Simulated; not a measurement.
# In2Ta2O8, a composed functional: a self-consistent calculation at fixed positions

Program: an electronic-structure code (development build), plane waves with its own PAW datasets. The cell is a known structure type with other elements put in, at an estimated volume. It was generated, and needn't be a real material.

## Input

Lengths are in Å, energies in eV and positions fractional. Keys for the starting density, mixing and convergence are left out.

```yaml
crystal:
  lattice:
    - [3.813874, 0.0, 0.0]
    - [1.906937, -7.318814, 0.0]
    - [0.0, 0.0, -5.475919]
  atoms:
    - { symbol: In, position: [0.3183, 0.3634, 0.75] }
    - { symbol: In, position: [0.6817, 0.6366, 0.25] }
    - { symbol: Ta, position: [0.0819, 0.8362, 0.75] }
    - { symbol: Ta, position: [0.9181, 0.1638, 0.25] }
    - { symbol: O, position: [0.0, 0.0, 0.0] }
    - { symbol: O, position: [0.0, 0.0, 0.5] }
    - { symbol: O, position: [0.6105, 0.779, 0.75] }
    - { symbol: O, position: [0.3895, 0.221, 0.25] }
    - { symbol: O, position: [0.1763, 0.6474, 0.513] }
    - { symbol: O, position: [0.8237, 0.3526, 0.013] }
    - { symbol: O, position: [0.8237, 0.3526, 0.487] }
    - { symbol: O, position: [0.1763, 0.6474, 0.987] }
kpoints:
  mp_grid: { grid: [5, 3, 4], shift: [0.5, 0.0, 0.0] }
magnetization:
  spin_polarized: false
scf:
  occupations: { method: cold, width: 0.1937 }
  lower_state_search: "off"
hamiltonian:
  pseudopotentials: { kind: paw }
  xc:
    exchange: { pbe: { weight: 1.0, kappa: 1.037, mu: 0.1822 } }
    correlation: pbe
basis:
  ecutwfc: 420
```

## Result

- Free energy: -35427.5529 eV per cell, -2952.2961 eV per atom (its zero depends on the PAW datasets)
- Energy extrapolated to zero smearing: -35427.5529 eV per cell
- Valence electrons: 100
- k-points at the start of the run: 24
- Spin: not polarised

Electrons near each atom are the smooth valence density's integral over a sphere (radii in Å: In 1.40, Ta 1.40, O 0.95). The spheres may overlap, only waves up to 11 Å⁻¹ are summed, and the values aren't ionic charges.

| Atom | Electrons |
|---|---|
| In 1 | 11.08 |
| In 2 | 11.08 |
| Ta 3 | 12.91 |
| Ta 4 | 12.91 |
| O 5 | 5.98 |
| O 6 | 5.98 |
| O 7 | 5.81 |
| O 8 | 5.81 |
| O 9 | 5.71 |
| O 10 | 5.71 |
| O 11 | 5.71 |
| O 12 | 5.71 |

Long-wave Fourier components of the smooth valence density, as the integral over the cell of the density times exp(-iG·r), in electrons:

| h k l | d, Å | Re | Im |
|---|---|---|---|
| 0 1 0 | 7.319 | -3.78 | 0.00 |
| 0 1 1 | 4.385 | -12.8 | 0.00 |
| 0 1 -1 | 4.385 | 12.8 | 0.00 |
| 1 0 0 | 3.691 | 17.9 | 0.00 |
| 1 1 0 | 3.691 | 17.9 | 0.00 |
| 0 2 0 | 3.659 | -14.7 | 0.00 |
| 1 0 1 | 3.060 | 15.6 | 0.00 |
| 1 0 -1 | 3.060 | -15.6 | 0.00 |
| 1 1 1 | 3.060 | -15.6 | 0.00 |
| 1 1 -1 | 3.060 | 15.6 | 0.00 |
| 0 2 1 | 3.043 | -28.5 | 0.00 |
| 0 2 -1 | 3.043 | 28.5 | 0.00 |
| 1 2 0 | 3.005 | 10.5 | 0.00 |
| 1 -1 0 | 3.005 | 10.5 | 0.00 |

This state isn't known to be the ground state.
